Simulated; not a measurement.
# C2Li2, PBE: a self-consistent calculation at fixed positions

Program: an electronic-structure code (development build), plane waves with its own PAW datasets. The cell is strained, with displaced atoms. It was generated, and needn't be a real material.

## Input

Lengths are in Å, energies in eV and positions fractional. Keys for the starting density, mixing and convergence are left out.

```yaml
crystal:
  lattice:
    - [-1.869997, 2.407287, 2.802515]
    - [3.693529, 0.026742, -0.054998]
    - [1.905373, 2.487518, -2.850068]
  atoms:
    - { symbol: C, position: [0.135939, 0.035038, 0.11732] }
    - { symbol: C, position: [0.876606, 0.005685, 0.847048] }
    - { symbol: Li, position: [0.757752, 0.220071, 0.281719] }
    - { symbol: Li, position: [0.26166, 0.734737, 0.75143] }
kpoints:
  mp_grid: { grid: [5, 6, 5], shift: [0.5, 0.5, 0.5] }
magnetization:
  spin_polarized: false
scf:
  occupations: { method: fermi_dirac }
  lower_state_search: "off"
hamiltonian:
  pseudopotentials: { kind: paw }
  xc: pbe
basis:
  ecutwfc: 420
```

## Result

- Free energy: -911.0778 eV per cell, -227.7695 eV per atom (its zero depends on the PAW datasets)
- Energy extrapolated to zero smearing: -911.0778 eV per cell
- Valence electrons: 14
- k-points at the start of the run: 75
- Spin: not polarised

Electrons near each atom are the smooth valence density's integral over a sphere (radii in Å: C 1.06, Li 1.40). The spheres may overlap, only waves up to 11 Å⁻¹ are summed, and the values aren't ionic charges.

| Atom | Electrons |
|---|---|
| C 1 | 4.10 |
| C 2 | 4.11 |
| Li 3 | 2.87 |
| Li 4 | 2.86 |

Long-wave Fourier components of the smooth valence density, as its integral over the cell times exp(-iG·r), in electrons:

| h k l | d, Å | Re | Im |
|---|---|---|---|
| 0 0 1 | 3.719 | 3.30 | 0.47 |
| 1 0 0 | 3.649 | 3.77 | -0.15 |
| 1 -1 -1 | 3.124 | 5.24 | -0.14 |
| 0 1 0 | 3.041 | 5.00 | -0.62 |
| 0 1 1 | 2.967 | -1.04 | -0.17 |
| 1 -1 0 | 2.928 | -0.19 | 1.05 |
| 1 0 -1 | 2.797 | 0.83 | -0.84 |
| 1 0 1 | 2.447 | 2.94 | -0.58 |
| 1 -1 -2 | 2.072 | 4.40 | -0.18 |
| 2 -1 -1 | 2.035 | 4.90 | -0.60 |
| 0 1 -1 | 2.011 | 4.56 | 0.31 |
| 1 1 0 | 2.001 | 4.41 | 0.01 |
| 0 1 2 | 1.948 | 0.02 | -0.09 |
| 1 1 1 | 1.907 | -0.44 | 0.02 |

This state isn't known to be the ground state.
